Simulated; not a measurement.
# Na4Br4Hg6, PBE: a self-consistent calculation at fixed positions

Program: an electronic-structure code (development build), plane waves with its own PAW datasets. The cell is a known structure type with other elements put in, at an estimated volume. It was generated, and needn't be a real material.

## Input

Lengths are in Å, energies in eV and positions fractional. Keys for the starting density, mixing and convergence are left out.

```yaml
crystal:
  lattice:
    - [-4.561363, 4.561363, 4.561363]
    - [4.561363, -4.561363, 4.561363]
    - [4.561363, 4.561363, -4.561363]
  atoms:
    - { symbol: Na, position: [0.548, 0.548, 0.548] }
    - { symbol: Na, position: [0.5, 0.0, 0.952] }
    - { symbol: Na, position: [0.952, 0.5, 0.0] }
    - { symbol: Na, position: [0.0, 0.952, 0.5] }
    - { symbol: Br, position: [0.04, 0.04, 0.04] }
    - { symbol: Br, position: [0.5, 0.0, 0.46] }
    - { symbol: Br, position: [0.46, 0.5, 0.0] }
    - { symbol: Br, position: [0.0, 0.46, 0.5] }
    - { symbol: Hg, position: [0.25, 0.554, 0.304] }
    - { symbol: Hg, position: [0.75, 0.946, 0.196] }
    - { symbol: Hg, position: [0.304, 0.25, 0.554] }
    - { symbol: Hg, position: [0.196, 0.75, 0.946] }
    - { symbol: Hg, position: [0.554, 0.304, 0.25] }
    - { symbol: Hg, position: [0.946, 0.196, 0.75] }
kpoints:
  mp_grid: { grid: [3, 3, 3], shift: [0.0, 0.0, 0.0] }
magnetization:
  spin_polarized: false
scf:
  occupations: { method: fermi_dirac }
  lower_state_search: "off"
hamiltonian:
  pseudopotentials: { kind: paw }
  xc: pbe
basis:
  ecutwfc: 420
```

## Result

- Free energy: -99958.8669 eV per cell, -7139.9191 eV per atom (its zero depends on the PAW datasets)
- Energy extrapolated to zero smearing: -99958.8423 eV per cell
- Valence electrons: 184
- k-points at the start of the run: 4
- Spin: not polarised

Electrons near each atom are the smooth valence density's integral over a sphere (radii in Å: Na 1.40, Br 1.40, Hg 1.40). The spheres may overlap, only waves up to 11 Å⁻¹ are summed, and the values aren't ionic charges.

| Atom | Electrons |
|---|---|
| Na 1 | 8.54 |
| Na 2 | 8.54 |
| Na 3 | 8.54 |
| Na 4 | 8.54 |
| Br 5 | 6.06 |
| Br 6 | 6.06 |
| Br 7 | 6.06 |
| Br 8 | 6.06 |
| Hg 9 | 18.63 |
| Hg 10 | 18.63 |
| Hg 11 | 18.63 |
| Hg 12 | 18.63 |
| Hg 13 | 18.63 |
| Hg 14 | 18.63 |

Long-wave Fourier components of the smooth valence density, as its integral over the cell times exp(-iG·r), in electrons:

| h k l | d, Å | Re | Im |
|---|---|---|---|
| 0 0 1 | 6.451 | 0.00 | -20.1 |
| 0 1 0 | 6.451 | 0.00 | -20.1 |
| 0 1 -1 | 6.451 | 0.00 | 20.1 |
| 1 0 0 | 6.451 | 0.00 | -20.1 |
| 1 0 -1 | 6.451 | 0.00 | -20.1 |
| 1 -1 0 | 6.451 | 0.00 | 20.1 |
| 1 1 -1 | 4.561 | -35.1 | 0.00 |
| 1 -1 1 | 4.561 | -35.1 | 0.00 |
| 1 -1 -1 | 4.561 | -35.1 | 0.00 |
| 0 1 1 | 3.724 | 16.6 | 31.4 |
| 0 1 -2 | 3.724 | 16.6 | 31.4 |
| 0 2 -1 | 3.724 | -16.6 | 31.4 |
| 1 0 1 | 3.724 | 16.6 | 31.4 |
| 1 0 -2 | 3.724 | -16.6 | -31.4 |

This state isn't known to be the ground state.
